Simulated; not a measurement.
# ReC6Sr2Be, r2SCAN: a self-consistent calculation at fixed positions

Program: an electronic-structure code (development build), plane waves with its own PAW datasets. The cell is a known structure type with other elements put in, at an estimated volume. It was generated, and needn't be a real material.

## Input

Lengths are in Å, energies in eV and positions fractional. Keys for the starting density, mixing and convergence are left out.

```yaml
crystal:
  lattice:
    - [0.0, 5.450207, 0.0]
    - [5.450207, 0.0, 0.0]
    - [2.725103, 2.725103, -3.910598]
  atoms:
    - { symbol: Re, position: [0.5, 0.5, 0.0] }
    - { symbol: C, position: [0.257, 0.257, 0.486] }
    - { symbol: C, position: [0.743, 0.743, 0.514] }
    - { symbol: C, position: [0.2238, 0.2934, 0.0] }
    - { symbol: C, position: [0.2934, 0.7762, 0.0] }
    - { symbol: C, position: [0.7762, 0.7066, 0.0] }
    - { symbol: C, position: [0.7066, 0.2238, 0.0] }
    - { symbol: Sr, position: [0.75, 0.25, 0.5] }
    - { symbol: Sr, position: [0.25, 0.75, 0.5] }
    - { symbol: Be, position: [0.0, 0.0, 0.0] }
kpoints:
  mp_grid: { grid: [4, 4, 5], shift: [0.0, 0.0, 0.0] }
magnetization:
  spin_polarized: false
scf:
  occupations: { method: fermi_dirac }
  lower_state_search: "off"
hamiltonian:
  pseudopotentials: { kind: paw }
  xc: r2scan
basis:
  ecutwfc: 500
```

## Result

- Free energy: -19578.5414 eV per cell, -1957.8541 eV per atom (its zero depends on the PAW datasets)
- Energy extrapolated to zero smearing: -19578.4673 eV per cell
- Valence electrons: 61
- k-points at the start of the run: 42
- Spin: not polarised

Electrons near each atom are the smooth valence density's integral over a sphere (radii in Å: Re 1.40, C 1.06, Sr 1.40, Be 1.31). The spheres may overlap, only waves up to 11 Å⁻¹ are summed, and the values aren't ionic charges.

| Atom | Electrons |
|---|---|
| Re 1 | 15.55 |
| C 2 | 3.71 |
| C 3 | 3.71 |
| C 4 | 3.74 |
| C 5 | 3.74 |
| C 6 | 3.74 |
| C 7 | 3.74 |
| Sr 8 | 8.29 |
| Sr 9 | 8.29 |
| Be 10 | 2.45 |

Long-wave Fourier components of the smooth valence density, as its integral over the cell times exp(-iG·r), in electrons:

| h k l | d, Å | Re | Im |
|---|---|---|---|
| 1 0 1 | 4.472 | -10.9 | 0.00 |
| 0 1 0 | 4.472 | -10.9 | 0.00 |
| 0 1 1 | 4.472 | -10.9 | 0.00 |
| 1 0 0 | 4.472 | -10.9 | 0.00 |
| 0 0 1 | 3.911 | 4.91 | 0.00 |
| 1 1 1 | 3.854 | 4.30 | 0.00 |
| 1 -1 0 | 3.854 | 4.31 | 0.00 |
| 1 1 0 | 2.745 | 11.6 | 0.00 |
| 1 1 2 | 2.745 | 11.6 | 0.00 |
| 1 -1 1 | 2.745 | 11.6 | 0.00 |
| 1 -1 -1 | 2.745 | 11.6 | 0.00 |
| 0 2 1 | 2.725 | 12.7 | 0.00 |
| 2 0 1 | 2.725 | 12.7 | 0.00 |
| 1 0 2 | 2.352 | -5.72 | 0.00 |

This state isn't known to be the ground state.
